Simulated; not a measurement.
# Sb2Ho2Mn2F2, PBE: a self-consistent calculation at fixed positions

Program: an electronic-structure code (development build), plane waves with its own PAW datasets. The cell is a known structure type with other elements put in, then strained and with its atoms displaced. It was generated, and needn't be a real material.

## Input

Lengths are in Å, energies in eV and positions fractional. Keys for the starting density, mixing and convergence are left out.

```yaml
crystal:
  lattice:
    - [4.319838, -0.028974, 0.066049]
    - [-0.028974, 4.372882, -0.013469]
    - [0.144528, -0.029472, 9.121493]
  atoms:
    - { symbol: Sb, position: [0.992373, 0.493491, 0.318822] }
    - { symbol: Sb, position: [0.520727, 0.996385, 0.673874] }
    - { symbol: Ho, position: [0.500946, 0.030957, 0.162184] }
    - { symbol: Ho, position: [0.996493, 0.505361, 0.841591] }
    - { symbol: Mn, position: [0.954513, 0.946702, 0.502511] }
    - { symbol: Mn, position: [0.487785, 0.534562, 0.528819] }
    - { symbol: F, position: [0.507163, 0.477396, 0.995679] }
    - { symbol: F, position: [0.033688, 0.976711, 0.01084] }
kpoints:
  mp_grid: { grid: [4, 4, 2], shift: [0.0, 0.0, 0.5] }
magnetization:
  spin_polarized: false
scf:
  occupations: { method: fermi_dirac }
  lower_state_search: "off"
hamiltonian:
  pseudopotentials: { kind: paw }
  xc: pbe
basis:
  ecutwfc: 420
```

## Result

- Free energy: -45021.9465 eV per cell, -5627.7433 eV per atom (its zero depends on the PAW datasets)
- Energy extrapolated to zero smearing: -45021.0948 eV per cell
- Valence electrons: 116
- k-points at the start of the run: 16
- Spin: not polarised

Electrons near each atom are the smooth valence density's integral over a sphere (radii in Å: Sb 1.40, Ho 1.40, Mn 1.40, F 0.96). The spheres may overlap, only waves up to 11 Å⁻¹ are summed, and the values aren't ionic charges.

| Atom | Electrons |
|---|---|
| Sb 1 | 13.18 |
| Sb 2 | 13.37 |
| Ho 3 | 18.80 |
| Ho 4 | 18.79 |
| Mn 5 | 14.39 |
| Mn 6 | 14.36 |
| F 7 | 6.68 |
| F 8 | 6.67 |

Long-wave Fourier components of the smooth valence density, as its integral over the cell times exp(-iG·r), in electrons:

| h k l | d, Å | Re | Im |
|---|---|---|---|
| 0 0 1 | 9.118 | -6.14 | 2.00 |
| 0 0 2 | 4.559 | 8.24 | -5.73 |
| 0 1 0 | 4.372 | -0.72 | 3.98 |
| 1 0 0 | 4.318 | -0.52 | 4.00 |
| 0 1 -1 | 3.952 | 3.41 | 1.90 |
| 1 0 1 | 3.950 | -0.12 | 0.74 |
| 0 1 1 | 3.933 | -4.89 | -17.4 |
| 1 0 -1 | 3.856 | 1.79 | -9.00 |
| 1 0 2 | 3.185 | 0.09 | 42.7 |
| 0 1 -2 | 3.165 | 1.78 | 44.4 |
| 0 1 2 | 3.146 | -0.82 | -30.3 |
| 1 -1 0 | 3.093 | -14.2 | -2.50 |
| 1 0 -2 | 3.087 | -0.07 | -41.4 |
| 1 1 0 | 3.052 | -15.2 | 7.92 |

This state isn't known to be the ground state.
